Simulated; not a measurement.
# Ag2Ga2, PBE: a self-consistent calculation at fixed positions

Program: an electronic-structure code (development build), plane waves with its own PAW datasets. The cell is a crystal's, with a point defect. It was generated, and needn't be a real material.

## Input

Lengths are in Å, energies in eV and positions fractional. Keys for the starting density, mixing and convergence are left out.

```yaml
crystal:
  lattice:
    - [3.052234, 0.059399, -3.133941]
    - [-0.027613, 3.205158, -0.087012]
    - [3.150973, -0.114624, 3.23268]
  atoms:
    - { symbol: Ag, position: [0.046745, 0.519057, 0.494087] }
    - { symbol: Ga, position: [0.578581, 0.47658, 0.0309] }
    - { symbol: Ag, position: [0.065491, 0.991263, 0.04473] }
    - { symbol: Ga, position: [0.567355, 0.051184, 0.517446] }
kpoints:
  mp_grid: { grid: [4, 6, 4], shift: [0.5, 0.0, 0.0] }
magnetization:
  spin_polarized: false
scf:
  occupations: { method: fermi_dirac }
  lower_state_search: "off"
hamiltonian:
  pseudopotentials: { kind: paw }
  xc: pbe
basis:
  ecutwfc: 420
```

## Result

- Free energy: -22746.4801 eV per cell, -5686.6200 eV per atom (its zero depends on the PAW datasets)
- Energy extrapolated to zero smearing: -22746.4694 eV per cell
- Valence electrons: 64
- k-points at the start of the run: 48
- Spin: not polarised

Electrons near each atom are the smooth valence density's integral over a sphere (radii in Å: Ag 1.40, Ga 1.40). The spheres may overlap, only waves up to 11 Å⁻¹ are summed, and the values aren't ionic charges.

| Atom | Electrons |
|---|---|
| Ag 1 | 18.30 |
| Ga 2 | 12.13 |
| Ag 3 | 18.29 |
| Ga 4 | 12.13 |

Long-wave Fourier components of the smooth valence density, as its integral over the cell times exp(-iG·r), in electrons:

| h k l | d, Å | Re | Im |
|---|---|---|---|
| 0 0 1 | 4.508 | -0.74 | -5.82 |
| 1 0 0 | 4.372 | 9.78 | -1.19 |
| 0 1 0 | 3.201 | -0.30 | -2.05 |
| 1 0 -1 | 3.179 | 0.56 | 2.45 |
| 1 0 1 | 3.100 | -1.74 | -3.82 |
| 0 1 -1 | 2.674 | 5.94 | 0.94 |
| 1 1 0 | 2.615 | 1.96 | 3.43 |
| 1 -1 0 | 2.552 | -2.60 | -7.15 |
| 0 1 1 | 2.550 | 6.03 | 0.45 |
| 1 1 -1 | 2.319 | 32.8 | -10.8 |
| 0 0 2 | 2.254 | 32.2 | -8.95 |
| 1 -1 1 | 2.245 | 29.0 | -15.0 |
| 1 1 1 | 2.209 | 27.7 | -18.5 |
| 1 -1 -1 | 2.197 | 32.5 | -6.83 |

This state isn't known to be the ground state.
